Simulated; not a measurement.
# SbTi2Na3O6, r2SCAN: a self-consistent calculation at fixed positions

Program: an electronic-structure code (development build), plane waves with its own PAW datasets. The cell is a known structure type with other elements put in, at an estimated volume. It was generated, and needn't be a real material.

## Input

Lengths are in Å, energies in eV and positions fractional. Keys for the starting density, mixing and convergence are left out.

```yaml
crystal:
  lattice:
    - [2.71612715, 4.70038165, 0.0]
    - [2.71612715, -4.70038165, 0.0]
    - [1.81628177, 0.0, -5.4790879]
  atoms:
    - { symbol: Sb, position: [0.0, 0.0, 0.0] }
    - { symbol: Ti, position: [0.6675, 0.3325, 0.0] }
    - { symbol: Ti, position: [0.3325, 0.6675, 0.0] }
    - { symbol: Na, position: [0.5, 0.5, 0.5] }
    - { symbol: Na, position: [0.8315, 0.1685, 0.5] }
    - { symbol: Na, position: [0.1685, 0.8315, 0.5] }
    - { symbol: O, position: [0.6185, 0.9303, 0.2103] }
    - { symbol: O, position: [0.0697, 0.3815, 0.7897] }
    - { symbol: O, position: [0.3815, 0.0697, 0.7897] }
    - { symbol: O, position: [0.9303, 0.6185, 0.2103] }
    - { symbol: O, position: [0.7499, 0.7499, 0.8031] }
    - { symbol: O, position: [0.2501, 0.2501, 0.1969] }
kpoints:
  mp_grid: { grid: [4, 4, 4], shift: [0.0, 0.0, 0.0] }
magnetization:
  spin_polarized: false
scf:
  occupations: { method: fermi_dirac }
  lower_state_search: "off"
hamiltonian:
  pseudopotentials: { kind: paw }
  xc: r2scan
basis:
  ecutwfc: 500
```

## Result

- Free energy: -19393.6306 eV per cell, -1616.1359 eV per atom (its zero depends on the PAW datasets)
- Energy extrapolated to zero smearing: -19393.5090 eV per cell
- Valence electrons: 102
- k-points at the start of the run: 24
- Spin: not polarised

Electrons near each atom are the smooth valence density's integral over a sphere (radii in Å: Sb 1.40, Ti 1.40, Na 1.40, O 0.95). The spheres may overlap, only waves up to 11 Å⁻¹ are summed, and the values aren't ionic charges.

| Atom | Electrons |
|---|---|
| Sb 1 | 13.81 |
| Ti 2 | 11.07 |
| Ti 3 | 11.07 |
| Na 4 | 8.47 |
| Na 5 | 8.45 |
| Na 6 | 8.45 |
| O 7 | 5.75 |
| O 8 | 5.75 |
| O 9 | 5.75 |
| O 10 | 5.75 |
| O 11 | 5.77 |
| O 12 | 5.77 |

Long-wave Fourier components of the smooth valence density, as its integral over the cell times exp(-iG·r), in electrons:

| h k l | d, Å | Re | Im |
|---|---|---|---|
| 0 0 1 | 5.479 | 17.5 | 0.00 |
| 1 -1 0 | 4.700 | 4.22 | 0.00 |
| 0 1 0 | 4.521 | 3.77 | 0.00 |
| 1 0 0 | 4.521 | 3.77 | 0.00 |
| 0 1 1 | 4.084 | 3.85 | 0.00 |
| 1 0 1 | 4.084 | 3.85 | 0.00 |
| 1 -1 1 | 3.567 | 3.21 | 0.00 |
| 1 -1 -1 | 3.567 | 3.21 | 0.00 |
| 0 1 -1 | 3.093 | 0.94 | 0.00 |
| 1 0 -1 | 3.093 | 0.94 | 0.00 |
| 0 0 2 | 2.740 | 19.1 | 0.00 |
| 0 1 2 | 2.696 | -0.77 | 0.00 |
| 1 0 2 | 2.696 | -0.77 | 0.00 |
| 1 1 1 | 2.680 | 0.41 | 0.00 |

This state isn't known to be the ground state.
